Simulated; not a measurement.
# S6P2Au2, PBEsol: a self-consistent calculation at fixed positions

Program: an electronic-structure code (development build), plane waves with its own PAW datasets. The cell is a known structure type with other elements put in, then strained and with its atoms displaced. It was generated, and needn't be a real material.

## Input

Lengths are in Å, energies in eV and positions fractional. Keys for the starting density, mixing and convergence are left out.

```yaml
crystal:
  lattice:
    - [5.795107, 3.542732, -0.225945]
    - [5.8117, -3.569312, -0.194594]
    - [1.835723, -3.53561, -5.625424]
  atoms:
    - { symbol: S, position: [0.193237, 0.134438, 0.042158] }
    - { symbol: S, position: [0.815045, 0.873431, 0.947624] }
    - { symbol: P, position: [0.346482, 0.933135, 0.424337] }
    - { symbol: P, position: [0.644551, 0.05851, 0.609355] }
    - { symbol: S, position: [0.283191, 0.218015, 0.505828] }
    - { symbol: S, position: [0.714789, 0.777895, 0.496207] }
    - { symbol: S, position: [0.285921, 0.657891, 0.622437] }
    - { symbol: S, position: [0.707437, 0.346372, 0.345544] }
    - { symbol: Au, position: [0.280107, 0.724827, 0.997062] }
    - { symbol: Au, position: [0.730282, 0.273233, 0.991822] }
kpoints:
  mp_grid: { grid: [3, 4, 3], shift: [0.5, 0.5, 0.5] }
magnetization:
  spin_polarized: false
scf:
  occupations: { method: fermi_dirac }
  lower_state_search: "off"
hamiltonian:
  pseudopotentials: { kind: paw }
  xc: pbesol
basis:
  ecutwfc: 420
```

## Result

- Free energy: -32802.5609 eV per cell, -3280.2561 eV per atom (its zero depends on the PAW datasets)
- Energy extrapolated to zero smearing: -32802.5566 eV per cell
- Valence electrons: 84
- k-points at the start of the run: 18
- Spin: not polarised

Electrons near each atom are the smooth valence density's integral over a sphere (radii in Å: S 1.32, P 1.39, Au 1.40). The spheres may overlap, only waves up to 11 Å⁻¹ are summed, and the values aren't ionic charges.

| Atom | Electrons |
|---|---|
| S 1 | 5.17 |
| S 2 | 5.38 |
| P 3 | 5.38 |
| P 4 | 5.27 |
| S 5 | 5.42 |
| S 6 | 5.30 |
| S 7 | 5.48 |
| S 8 | 5.27 |
| Au 9 | 17.60 |
| Au 10 | 17.60 |

Long-wave Fourier components of the smooth valence density, as its integral over the cell times exp(-iG·r), in electrons:

| h k l | d, Å | Re | Im |
|---|---|---|---|
| 1 0 0 | 5.721 | -10.2 | -0.09 |
| 0 1 1 | 5.714 | -8.42 | -0.14 |
| 0 0 1 | 5.571 | 20.4 | 1.48 |
| 1 1 0 | 5.456 | 26.4 | -0.92 |
| 0 1 0 | 4.912 | 3.98 | 0.08 |
| 1 0 -1 | 4.864 | 3.63 | 1.12 |
| 1 1 1 | 4.807 | 24.2 | -0.23 |
| 1 -1 -1 | 3.556 | -14.1 | 1.72 |
| 1 0 1 | 3.465 | 3.37 | 0.67 |
| 0 1 2 | 3.445 | 4.33 | 0.83 |
| 1 2 1 | 3.406 | -11.1 | 0.26 |
| 2 1 0 | 3.393 | -10.8 | 0.49 |
| 1 1 -1 | 3.364 | 31.3 | -0.63 |
| 1 -1 0 | 3.010 | -19.3 | 0.78 |

This state isn't known to be the ground state.
